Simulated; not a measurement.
# NMn3, PBE: a self-consistent calculation at fixed positions

Program: an electronic-structure code (development build), plane waves with its own PAW datasets. The cell is a known structure type with other elements put in, at an estimated volume. It was generated, and needn't be a real material.

## Input

Lengths are in Å, energies in eV and positions fractional. Keys for the starting density, mixing and convergence are left out.

```yaml
crystal:
  lattice:
    - [3.895538, 0.0, 0.0]
    - [0.0, 3.895538, 0.0]
    - [0.0, 0.0, 3.895538]
  atoms:
    - { symbol: "N", position: [0.0, 0.0, 0.0] }
    - { symbol: Mn, position: [0.5, 0.0, 0.0], spin: 4.36, spin_axis: [0.0, 0.0, 1.0] }
    - { symbol: Mn, position: [0.0, 0.5, 0.0], spin: 4.36, spin_axis: [1.0, 0.0, 0.0] }
    - { symbol: Mn, position: [0.0, 0.0, 0.5], spin: 4.36, spin_axis: [0.0, 0.0, -1.0] }
kpoints:
  mp_grid: { grid: [5, 5, 5], shift: [0.0, 0.0, 0.0] }
magnetization:
  noncollinear: true
  spin_orbit: false
scf:
  occupations: { method: fermi_dirac, width: 0.0949 }
hamiltonian:
  pseudopotentials: { kind: paw }
  xc: pbe
basis:
  ecutwfc: 420
```

## Result

The moments were held by a constraint that the input above leaves out: spin_locking {"lock_directions": true}.

- Free energy: -12079.6533 eV per cell, -3019.9133 eV per atom (its zero depends on the PAW datasets)
- Energy extrapolated to zero smearing: -12079.5872 eV per cell
- Valence electrons: 50
- k-points at the start of the run: 18
- Spin: spinor wavefunctions
- Total spin moment of the cell: about (2.9, 0.0, 0.0) μB

Electrons near each atom are the smooth valence density's integral over a sphere (radii in Å: N 1.02, Mn 1.40). The spheres may overlap, only waves up to 11 Å⁻¹ are summed, and the values aren't ionic charges. The spin moments are the program's own, under a smooth weight round each atom that overlaps its neighbours', so an atom can show some of a neighbour's spin and they needn't add up to the total.

| Atom | Electrons | Spin moment (x, y, z), μB |
|---|---|---|
| N 1 | 5.22 | 0.21, 0.00, 0.00 |
| Mn 2 | 14.72 | 0.00, 0.00, 2.86 |
| Mn 3 | 14.73 | 2.75, 0.00, 0.00 |
| Mn 4 | 14.72 | 0.00, 0.00, -2.86 |

Long-wave Fourier components of the smooth valence density, as its integral over the cell times exp(-iG·r), in electrons:

| h k l | d, Å | Re | Im |
|---|---|---|---|
| 0 0 1 | 3.896 | 15.7 | 0.00 |
| 0 1 0 | 3.896 | 15.7 | 0.00 |
| 1 0 0 | 3.896 | 15.7 | 0.00 |
| 0 1 1 | 2.755 | -6.62 | 0.00 |
| 0 1 -1 | 2.755 | -6.62 | 0.00 |
| 1 0 1 | 2.755 | -6.62 | 0.00 |
| 1 0 -1 | 2.755 | -6.62 | 0.00 |
| 1 1 0 | 2.755 | -6.62 | 0.00 |
| 1 -1 0 | 2.755 | -6.62 | 0.00 |
| 1 1 1 | 2.249 | -22.6 | 0.00 |
| 1 1 -1 | 2.249 | -22.6 | 0.00 |
| 1 -1 1 | 2.249 | -22.6 | 0.00 |
| 1 -1 -1 | 2.249 | -22.6 | 0.00 |
| 0 0 2 | 1.948 | 24.0 | 0.00 |
